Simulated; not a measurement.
# B9N8, PBE: a self-consistent calculation at fixed positions

Program: an electronic-structure code (development build), plane waves with its own PAW datasets. The cell is a slab in vacuum. It was generated, and needn't be a real material.

## Input

Lengths are in Å, energies in eV and positions fractional. Keys for the starting density, mixing and convergence are left out.

```yaml
crystal:
  lattice:
    - [7.53034463, 0.0, 0.0]
    - [-3.76517231, 6.52146975, 0.0]
    - [0.0, 0.0, 12.0]
  atoms:
    - { symbol: B, position: [0.014056035, 0.007028017, 0.5] }
    - { symbol: B, position: [0.0, 0.333333333, 0.5] }
    - { symbol: B, position: [0.0, 0.666666667, 0.5] }
    - { symbol: B, position: [0.333333333, 0.0, 0.5] }
    - { symbol: B, position: [0.333333333, 0.333333333, 0.5] }
    - { symbol: B, position: [0.333333333, 0.666666667, 0.5] }
    - { symbol: B, position: [0.659638649, 0.007028017, 0.5] }
    - { symbol: B, position: [0.666666667, 0.333333333, 0.5] }
    - { symbol: B, position: [0.659638649, 0.652610632, 0.5] }
    - { symbol: "N", position: [0.111111111, 0.222222222, 0.5] }
    - { symbol: "N", position: [0.111111111, 0.555555556, 0.5] }
    - { symbol: "N", position: [0.111111111, 0.888888889, 0.5] }
    - { symbol: "N", position: [0.444444444, 0.222222222, 0.5] }
    - { symbol: "N", position: [0.444444444, 0.555555556, 0.5] }
    - { symbol: "N", position: [0.444444444, 0.888888889, 0.5] }
    - { symbol: "N", position: [0.777777778, 0.222222222, 0.5] }
    - { symbol: "N", position: [0.777777778, 0.555555556, 0.5] }
kpoints:
  mp_grid: { grid: [3, 3, 1], shift: [0.0, 0.0, 0.0] }
magnetization:
  spin_polarized: true
  initial_magnetization: 1.0
scf:
  occupations: { method: fermi_dirac, width: 0.0266 }
hamiltonian:
  pseudopotentials: { kind: paw }
  xc: pbe
basis:
  ecutwfc: 420
total_charge: 2
```

## Result

- Free energy: -4482.4433 eV per cell, -263.6731 eV per atom (its zero depends on the PAW datasets)
- Energy extrapolated to zero smearing: -4482.4323 eV per cell
- Valence electrons: 65
- k-points at the start of the run: 3
- Spin: collinear
- Total spin moment of the cell: about -0.7 μB

Electrons near each atom are the smooth valence density's integral over a sphere (radii in Å: B 1.15, N 1.02). The spheres may overlap, only waves up to 11 Å⁻¹ are summed, and the values aren't ionic charges. The spin moments are the program's own, from other spheres that don't overlap.

| Atom | Electrons | Spin moment, μB |
|---|---|---|
| B 1 | 3.77 | -0.03 |
| B 2 | 4.39 | 0.00 |
| B 3 | 4.39 | 0.00 |
| B 4 | 4.38 | -0.01 |
| B 5 | 4.38 | -0.01 |
| B 6 | 4.39 | 0.00 |
| B 7 | 3.77 | -0.03 |
| B 8 | 4.38 | -0.01 |
| B 9 | 3.77 | -0.03 |
| N 10 | 5.50 | -0.01 |
| N 11 | 5.48 | 0.00 |
| N 12 | 5.50 | -0.01 |
| N 13 | 5.49 | 0.00 |
| N 14 | 5.50 | -0.01 |
| N 15 | 5.50 | -0.01 |
| N 16 | 5.50 | -0.01 |
| N 17 | 5.50 | -0.01 |

Long-wave Fourier components of the smooth valence density, as its integral over the cell times exp(-iG·r), in electrons:

| h k l | d, Å | Re | Im |
|---|---|---|---|
| 0 0 1 | 12.000 | -62.8 | 0.00 |
| 1 -1 0 | 6.521 | -3.85 | -3.41 |
| 1 0 0 | 6.521 | -1.03 | -5.04 |
| 0 1 0 | 6.521 | -3.85 | -3.41 |
| 0 0 2 | 6.000 | 56.9 | 0.00 |
| 0 1 1 | 5.730 | 3.75 | 3.32 |
| 0 1 -1 | 5.730 | 3.75 | 3.32 |
| 1 0 1 | 5.730 | 1.00 | 4.91 |
| 1 0 -1 | 5.730 | 1.00 | 4.91 |
| 1 -1 1 | 5.730 | 3.75 | 3.32 |
| 1 -1 -1 | 5.730 | 3.75 | 3.32 |
| 0 1 2 | 4.415 | -3.48 | -3.06 |
| 0 1 -2 | 4.415 | -3.48 | -3.06 |
| 1 0 2 | 4.415 | -0.91 | -4.54 |

This state isn't known to be the ground state.
